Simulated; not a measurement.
# Rh4Sr2B4, r2SCAN: a self-consistent calculation at fixed positions

Program: an electronic-structure code (development build), plane waves with its own PAW datasets. The cell is strained, with displaced atoms. It was generated, and needn't be a real material.

## Input

Lengths are in Å, energies in eV and positions fractional. Keys for the starting density, mixing and convergence are left out.

```yaml
crystal:
  lattice:
    - [0.113333, 4.774343, 3.020701]
    - [-0.154665, -4.690968, 2.889855]
    - [5.528846, 0.11046, -2.992103]
  atoms:
    - { symbol: Rh, position: [0.351172, 0.362165, 0.747578] }
    - { symbol: Rh, position: [0.659968, 0.60737, 0.237664] }
    - { symbol: Rh, position: [0.402177, 0.886127, 0.756714] }
    - { symbol: Rh, position: [0.100748, 0.60436, 0.218435] }
    - { symbol: Sr, position: [0.978028, 0.978815, 0.987034] }
    - { symbol: Sr, position: [0.767046, 0.232294, 0.49447] }
    - { symbol: B, position: [0.313532, 0.66686, 0.957127] }
    - { symbol: B, position: [0.682902, 0.344269, 0.001104] }
    - { symbol: B, position: [0.414911, 0.554566, 0.484488] }
    - { symbol: B, position: [0.092126, 0.908978, 0.490742] }
kpoints:
  mp_grid: { grid: [4, 4, 3], shift: [0.0, 0.5, 0.5] }
magnetization:
  spin_polarized: false
scf:
  occupations: { method: fermi_dirac, width: 0.0892 }
  lower_state_search: "off"
hamiltonian:
  pseudopotentials: { kind: paw }
  xc: r2scan
basis:
  ecutwfc: 500
```

## Result

- Free energy: -33402.1956 eV per cell, -3340.2196 eV per atom (its zero depends on the PAW datasets)
- Energy extrapolated to zero smearing: -33402.1672 eV per cell
- Valence electrons: 100
- k-points at the start of the run: 24
- Spin: not polarised

Electrons near each atom are the smooth valence density's integral over a sphere (radii in Å: Rh 1.40, Sr 1.40, B 1.15). The spheres may overlap, only waves up to 11 Å⁻¹ are summed, and the values aren't ionic charges.

| Atom | Electrons |
|---|---|
| Rh 1 | 16.78 |
| Rh 2 | 16.82 |
| Rh 3 | 16.75 |
| Rh 4 | 16.73 |
| Sr 5 | 8.12 |
| Sr 6 | 8.09 |
| B 7 | 3.07 |
| B 8 | 3.47 |
| B 9 | 2.67 |
| B 10 | 3.00 |

Long-wave Fourier components of the smooth valence density, as its integral over the cell times exp(-iG·r), in electrons:

| h k l | d, Å | Re | Im |
|---|---|---|---|
| 0 0 1 | 5.501 | 4.36 | 0.91 |
| 1 -1 0 | 4.726 | -0.73 | -1.41 |
| 1 0 0 | 4.639 | -10.0 | -10.2 |
| 0 1 -1 | 4.584 | -16.1 | -14.6 |
| 1 0 -1 | 4.579 | -17.6 | 18.2 |
| 0 1 0 | 4.443 | -15.1 | 11.6 |
| 1 -1 1 | 3.689 | -1.72 | -0.68 |
| 1 -1 -1 | 3.489 | 11.4 | -2.07 |
| 0 1 -2 | 3.007 | 16.5 | -20.3 |
| 1 0 1 | 2.998 | 22.0 | -20.7 |
| 1 1 -1 | 2.954 | -0.24 | 1.99 |
| 1 0 -2 | 2.948 | 16.8 | 18.0 |
| 0 1 1 | 2.889 | 14.2 | 23.5 |
| 2 -1 0 | 2.754 | -2.36 | 6.39 |

This state isn't known to be the ground state.
